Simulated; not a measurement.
# Al2H8Na2, a composed functional: a self-consistent calculation at fixed positions

Program: an electronic-structure code (development build), plane waves with its own PAW datasets. The cell matches entry 1533933 of the Crystallography Open Database, at 1.016 times its volume per atom.

## Input

Lengths are in Å, energies in eV and positions fractional. Keys for the starting density, mixing and convergence are left out.

```yaml
crystal:
  lattice:
    - [0.0, 5.017255, 0.0]
    - [5.017255, 0.0, 0.0]
    - [2.508627, 2.508627, -5.565231]
  atoms:
    - { symbol: Al, position: [0.875, 0.625, 0.75] }
    - { symbol: Al, position: [0.125, 0.375, 0.25] }
    - { symbol: H, position: [0.6526, 0.3104, 0.9116] }
    - { symbol: H, position: [0.8104, 0.4358, 0.4116] }
    - { symbol: H, position: [0.9358, 0.778, 0.9116] }
    - { symbol: H, position: [0.278, 0.1526, 0.4116] }
    - { symbol: H, position: [0.3474, 0.6896, 0.0884] }
    - { symbol: H, position: [0.1896, 0.5642, 0.5884] }
    - { symbol: H, position: [0.0642, 0.222, 0.0884] }
    - { symbol: H, position: [0.722, 0.8474, 0.5884] }
    - { symbol: Na, position: [0.375, 0.125, 0.75] }
    - { symbol: Na, position: [0.625, 0.875, 0.25] }
kpoints:
  mp_grid: { grid: [4, 4, 3], shift: [0.0, 0.0, 0.5] }
magnetization:
  spin_polarized: false
scf:
  occupations: { method: gaussian, width: 0.0148 }
  lower_state_search: "off"
hamiltonian:
  pseudopotentials: { kind: paw }
  xc: { exchange: r2scan, correlation: pbesol }
basis:
  ecutwfc: 500
```

## Result

- Free energy: -4198.3764 eV per cell, -349.8647 eV per atom (its zero depends on the PAW datasets)
- Energy extrapolated to zero smearing: -4198.3764 eV per cell
- Valence electrons: 32
- k-points at the start of the run: 26
- Spin: not polarised

Electrons near each atom are the smooth valence density's integral over a sphere (radii in Å: Al 1.40, H 0.66, Na 1.40). The spheres may overlap, only waves up to 11 Å⁻¹ are summed, and the values aren't ionic charges.

| Atom | Electrons |
|---|---|
| Al 1 | 2.42 |
| Al 2 | 2.42 |
| H 3 | 0.71 |
| H 4 | 0.71 |
| H 5 | 0.71 |
| H 6 | 0.71 |
| H 7 | 0.71 |
| H 8 | 0.71 |
| H 9 | 0.71 |
| H 10 | 0.71 |
| Na 11 | 8.19 |
| Na 12 | 8.19 |

Long-wave Fourier components of the smooth valence density, as its integral over the cell times exp(-iG·r), in electrons:

| h k l | d, Å | Re | Im |
|---|---|---|---|
| 0 1 0 | 4.574 | 7.74 | 0.00 |
| 0 1 1 | 4.574 | 7.74 | 0.00 |
| 1 0 0 | 4.574 | -7.74 | 0.00 |
| 1 0 1 | 4.574 | 7.74 | 0.00 |
| 1 1 2 | 2.992 | 14.4 | 0.00 |
| 1 -1 1 | 2.992 | 14.4 | 0.00 |
| 1 -1 -1 | 2.992 | -14.4 | 0.00 |
| 1 1 0 | 2.992 | -14.4 | 0.00 |
| 0 1 2 | 2.983 | -7.49 | 0.00 |
| 1 0 2 | 2.983 | 7.49 | 0.00 |
| 0 1 -1 | 2.983 | -7.49 | 0.00 |
| 1 0 -1 | 2.983 | -7.49 | 0.00 |
| 0 0 2 | 2.783 | -11.1 | 0.00 |
| 0 2 1 | 2.509 | 9.43 | 0.00 |

This state isn't known to be the ground state.
